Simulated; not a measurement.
# Rb3Cl6Sc, PBE: a self-consistent calculation at fixed positions

Program: an electronic-structure code (development build), plane waves with its own PAW datasets. The cell matches entry 7700433 of the Crystallography Open Database, at 0.984 times its volume per atom.

## Input

Lengths are in Å, energies in eV and positions fractional. Keys for the starting density, mixing and convergence are left out.

```yaml
crystal:
  lattice:
    - [0.0, 5.315704, 5.315704]
    - [5.315704, 0.0, 5.315704]
    - [5.315704, 5.315704, 0.0]
  atoms:
    - { symbol: Rb, position: [0.25, 0.25, 0.25] }
    - { symbol: Rb, position: [0.75, 0.75, 0.75] }
    - { symbol: Rb, position: [0.5, 0.5, 0.5] }
    - { symbol: Cl, position: [0.2299, 0.7701, 0.7701] }
    - { symbol: Cl, position: [0.7701, 0.2299, 0.7701] }
    - { symbol: Cl, position: [0.7701, 0.2299, 0.2299] }
    - { symbol: Cl, position: [0.2299, 0.7701, 0.2299] }
    - { symbol: Cl, position: [0.7701, 0.7701, 0.2299] }
    - { symbol: Cl, position: [0.2299, 0.2299, 0.7701] }
    - { symbol: Sc, position: [0.0, 0.0, 0.0] }
kpoints:
  mp_grid: { grid: [3, 3, 3], shift: [0.0, 0.0, 0.0] }
magnetization:
  spin_polarized: false
scf:
  occupations: { method: fermi_dirac }
  lower_state_search: "off"
hamiltonian:
  pseudopotentials: { kind: paw }
  xc: pbe
total_charge: 1
basis:
  ecutwfc: 420
```

## Result

- Free energy: -18436.7676 eV per cell, -1843.6768 eV per atom (its zero depends on the PAW datasets)
- Energy extrapolated to zero smearing: -18436.6325 eV per cell
- Valence electrons: 79
- k-points at the start of the run: 4
- Spin: not polarised

Electrons near each atom are the smooth valence density's integral over a sphere (radii in Å: Rb 1.40, Cl 1.28, Sc 1.40). The spheres may overlap, only waves up to 11 Å⁻¹ are summed, and the values aren't ionic charges.

| Atom | Electrons |
|---|---|
| Rb 1 | 7.41 |
| Rb 2 | 7.41 |
| Rb 3 | 7.57 |
| Cl 4 | 6.19 |
| Cl 5 | 6.19 |
| Cl 6 | 6.19 |
| Cl 7 | 6.19 |
| Cl 8 | 6.19 |
| Cl 9 | 6.19 |
| Sc 10 | 9.68 |

Long-wave Fourier components of the smooth valence density, as its integral over the cell times exp(-iG·r), in electrons:

| h k l | d, Å | Re | Im |
|---|---|---|---|
| 0 0 1 | 6.138 | 6.52 | 0.00 |
| 0 1 0 | 6.138 | 6.52 | 0.00 |
| 1 0 0 | 6.138 | 6.52 | 0.00 |
| 1 1 1 | 6.138 | 6.52 | 0.00 |
| 0 1 1 | 5.316 | 13.9 | 0.00 |
| 1 0 1 | 5.316 | 13.9 | 0.00 |
| 1 1 0 | 5.316 | 13.9 | 0.00 |
| 0 1 -1 | 3.759 | 14.7 | 0.00 |
| 1 0 -1 | 3.759 | 14.7 | 0.00 |
| 1 1 2 | 3.759 | 14.7 | 0.00 |
| 1 2 1 | 3.759 | 14.7 | 0.00 |
| 1 -1 0 | 3.759 | 14.7 | 0.00 |
| 2 1 1 | 3.759 | 14.7 | 0.00 |
| 0 1 2 | 3.205 | 1.09 | 0.00 |

This state isn't known to be the ground state.
